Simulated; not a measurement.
# Pt2Se3S, r2SCAN: a self-consistent calculation at fixed positions

Program: an electronic-structure code (development build), plane waves with its own PAW datasets. The cell is a crystal's, with a point defect. It was generated, and needn't be a real material.

## Input

Lengths are in Å, energies in eV and positions fractional. Keys for the starting density, mixing and convergence are left out.

```yaml
crystal:
  lattice:
    - [5.754336, 3.274645, -0.059742]
    - [-1.920156, 3.278186, -0.010285]
    - [-0.033613, -0.035549, 5.106819]
  atoms:
    - { symbol: Pt, position: [0.00559, 0.990153, 0.005752] }
    - { symbol: Pt, position: [0.493641, 0.478652, 0.002502] }
    - { symbol: Se, position: [0.170348, 0.477669, 0.253899] }
    - { symbol: Se, position: [0.649061, 0.993074, 0.245714] }
    - { symbol: Se, position: [0.347043, 0.985577, 0.756891] }
    - { symbol: S, position: [0.817968, 0.47486, 0.748895] }
kpoints:
  mp_grid: { grid: [3, 5, 4], shift: [0.5, 0.0, 0.5] }
magnetization:
  spin_polarized: false
scf:
  occupations: { method: methfessel_paxton, width: 0.0164 }
  lower_state_search: "off"
hamiltonian:
  pseudopotentials: { kind: paw }
  xc: r2scan
basis:
  ecutwfc: 500
```

## Result

- Free energy: -42415.8256 eV per cell, -7069.3043 eV per atom (its zero depends on the PAW datasets)
- Energy extrapolated to zero smearing: -42415.8256 eV per cell
- Valence electrons: 90
- k-points at the start of the run: 30
- Spin: not polarised

Electrons near each atom are the smooth valence density's integral over a sphere (radii in Å: Pt 1.40, Se 1.40, S 1.32). The spheres may overlap, only waves up to 11 Å⁻¹ are summed, and the values aren't ionic charges.

| Atom | Electrons |
|---|---|
| Pt 1 | 16.90 |
| Pt 2 | 17.19 |
| Se 3 | 15.02 |
| Se 4 | 15.04 |
| Se 5 | 15.08 |
| S 6 | 5.14 |

Long-wave Fourier components of the smooth valence density, as its integral over the cell times exp(-iG·r), in electrons:

| h k l | d, Å | Re | Im |
|---|---|---|---|
| 1 0 0 | 6.620 | -7.86 | -9.57 |
| 0 0 1 | 5.106 | 30.3 | -10.0 |
| 1 0 -1 | 4.079 | -6.71 | 3.56 |
| 1 0 1 | 4.008 | 5.35 | -5.46 |
| 0 1 0 | 3.799 | 9.01 | -1.56 |
| 1 -1 0 | 3.313 | 3.92 | 6.77 |
| 2 0 0 | 3.310 | 7.90 | -7.48 |
| 1 1 0 | 3.277 | 2.72 | 7.63 |
| 0 1 -1 | 3.056 | 2.72 | -8.65 |
| 0 1 1 | 3.040 | -0.53 | 7.26 |
| 2 0 -1 | 2.801 | 50.0 | -2.61 |
| 1 -1 -1 | 2.784 | -8.24 | -3.22 |
| 1 1 -1 | 2.776 | -7.74 | -4.73 |
| 1 -1 1 | 2.774 | 47.4 | -1.29 |

This state isn't known to be the ground state.
